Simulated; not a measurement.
# CoGa2S4, r2SCAN: a self-consistent calculation at fixed positions

Program: an electronic-structure code (development build), plane waves with its own PAW datasets. The cell is a known structure type with other elements put in, at an estimated volume. It was generated, and needn't be a real material.

## Input

Lengths are in Å, energies in eV and positions fractional. Keys for the starting density, mixing and convergence are left out.

```yaml
crystal:
  lattice:
    - [3.61159482, 0.0, 0.0]
    - [-1.8057979, 3.12773561, 0.0]
    - [0.0, 0.0, 11.91608836]
  atoms:
    - { symbol: Co, position: [0.0, 0.0, 0.5] }
    - { symbol: Ga, position: [0.3333, 0.6667, 0.2092] }
    - { symbol: Ga, position: [0.6667, 0.3333, 0.7908] }
    - { symbol: S, position: [0.3333, 0.6667, 0.8694] }
    - { symbol: S, position: [0.6667, 0.3333, 0.1306] }
    - { symbol: S, position: [0.3333, 0.6667, 0.3927] }
    - { symbol: S, position: [0.6667, 0.3333, 0.6073] }
kpoints:
  mp_grid: { grid: [6, 6, 2], shift: [0.0, 0.0, 0.0] }
magnetization:
  spin_polarized: true
scf:
  occupations: { method: fermi_dirac, width: 0.1383 }
hamiltonian:
  pseudopotentials: { kind: paw }
  xc: r2scan
total_charge: 1
basis:
  ecutwfc: 500
```

## Result

- Free energy: -16347.4118 eV per cell, -2335.3445 eV per atom (its zero depends on the PAW datasets)
- Energy extrapolated to zero smearing: -16347.4043 eV per cell
- Valence electrons: 66
- k-points at the start of the run: 40 (the crystal's symmetry wasn't imposed)
- Spin: collinear, with every site's spin moment under 0.01 μB

Electrons near each atom are the smooth valence density's integral over a sphere (radii in Å: Co 1.39, Ga 1.40, S 1.32). The spheres may overlap, only waves up to 11 Å⁻¹ are summed, and the values aren't ionic charges.

| Atom | Electrons |
|---|---|
| Co 1 | 16.34 |
| Ga 2 | 12.35 |
| Ga 3 | 12.35 |
| S 4 | 5.38 |
| S 5 | 5.38 |
| S 6 | 5.34 |
| S 7 | 5.34 |

Long-wave Fourier components of the smooth valence density, as its integral over the cell times exp(-iG·r), in electrons:

| h k l | d, Å | Re | Im |
|---|---|---|---|
| 0 0 1 | 11.916 | -11.3 | 0.00 |
| 0 0 2 | 5.958 | -3.07 | 0.00 |
| 0 0 3 | 3.972 | -30.7 | 0.00 |
| 0 1 0 | 3.128 | -2.10 | 0.00 |
| 1 -1 0 | 3.128 | -2.12 | 0.00 |
| 1 0 0 | 3.128 | -2.10 | 0.00 |
| 0 1 -1 | 3.025 | -29.2 | 0.00 |
| 1 -1 -1 | 3.025 | -29.2 | 0.00 |
| 1 0 1 | 3.025 | -29.2 | 0.00 |
| 0 0 4 | 2.979 | 12.1 | 0.00 |
| 0 1 2 | 2.769 | 18.9 | 0.00 |
| 0 1 -2 | 2.769 | 19.6 | 0.00 |
| 1 -1 2 | 2.769 | 18.9 | 0.00 |
| 1 -1 -2 | 2.769 | 19.6 | 0.00 |

This state isn't known to be the ground state.
